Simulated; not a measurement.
# N6PtNa2H6, a composed functional: a self-consistent calculation at fixed positions

Program: an electronic-structure code (development build), plane waves with its own PAW datasets. The cell is a known structure type with other elements put in, at an estimated volume. It was generated, and needn't be a real material.

## Input

Lengths are in Å, energies in eV and positions fractional. Keys for the starting density, mixing and convergence are left out.

```yaml
crystal:
  lattice:
    - [2.942341, 5.09628, 0.0]
    - [-2.942341, 5.09628, 0.0]
    - [0.0, 0.0, 4.798776]
  atoms:
    - { symbol: "N", position: [0.296, 0.727, 0.256] }
    - { symbol: "N", position: [0.977, 0.296, 0.256] }
    - { symbol: "N", position: [0.727, 0.977, 0.256] }
    - { symbol: "N", position: [0.704, 0.273, 0.744] }
    - { symbol: "N", position: [0.023, 0.704, 0.744] }
    - { symbol: "N", position: [0.273, 0.023, 0.744] }
    - { symbol: Pt, position: [0.0, 0.0, 0.0] }
    - { symbol: Na, position: [0.3333, 0.3334, 0.0] }
    - { symbol: Na, position: [0.6667, 0.6666, 0.0] }
    - { symbol: H, position: [0.346, 0.803, 0.404] }
    - { symbol: H, position: [0.851, 0.346, 0.404] }
    - { symbol: H, position: [0.803, 0.851, 0.404] }
    - { symbol: H, position: [0.654, 0.197, 0.596] }
    - { symbol: H, position: [0.149, 0.654, 0.596] }
    - { symbol: H, position: [0.197, 0.149, 0.596] }
kpoints:
  mp_grid: { grid: [4, 4, 4], shift: [0.0, 0.0, 0.5] }
magnetization:
  spin_polarized: false
scf:
  occupations: { method: fermi_dirac }
  lower_state_search: "off"
hamiltonian:
  pseudopotentials: { kind: paw }
  xc: { exchange: { rpw86: 0.16, b88: 0.84 }, correlation: pbe }
basis:
  ecutwfc: 420
```

## Result

- Free energy: -17947.8844 eV per cell, -1196.5256 eV per atom (its zero depends on the PAW datasets)
- Energy extrapolated to zero smearing: -17947.7331 eV per cell
- Valence electrons: 72
- k-points at the start of the run: 32
- Spin: not polarised

Electrons near each atom are the smooth valence density's integral over a sphere (radii in Å: N 1.02, Pt 1.40, Na 1.40, H 0.66). The spheres may overlap, only waves up to 11 Å⁻¹ are summed, and the values aren't ionic charges.

| Atom | Electrons |
|---|---|
| N 1 | 4.92 |
| N 2 | 4.92 |
| N 3 | 4.92 |
| N 4 | 4.92 |
| N 5 | 4.92 |
| N 6 | 4.92 |
| Pt 7 | 17.26 |
| Na 8 | 8.42 |
| Na 9 | 8.42 |
| H 10 | 1.09 |
| H 11 | 1.09 |
| H 12 | 1.09 |
| H 13 | 1.09 |
| H 14 | 1.09 |
| H 15 | 1.09 |

Long-wave Fourier components of the smooth valence density, as its integral over the cell times exp(-iG·r), in electrons:

| h k l | d, Å | Re | Im |
|---|---|---|---|
| 0 1 0 | 5.096 | 12.3 | 0.00 |
| 1 0 0 | 5.096 | 12.3 | 0.00 |
| 1 1 0 | 5.096 | 12.3 | 0.00 |
| 0 0 1 | 4.799 | 25.1 | 0.00 |
| 0 1 1 | 3.494 | 6.26 | 0.00 |
| 0 1 -1 | 3.494 | 2.51 | 0.00 |
| 1 0 1 | 3.494 | 6.27 | 0.00 |
| 1 0 -1 | 3.494 | 2.52 | 0.00 |
| 1 1 1 | 3.494 | 2.52 | 0.00 |
| 1 1 -1 | 3.494 | 6.27 | 0.00 |
| 1 -1 0 | 2.942 | 13.5 | 0.00 |
| 1 2 0 | 2.942 | 13.5 | 0.00 |
| 2 1 0 | 2.942 | 13.5 | 0.00 |
| 0 2 0 | 2.548 | -3.34 | 0.00 |

This state isn't known to be the ground state.
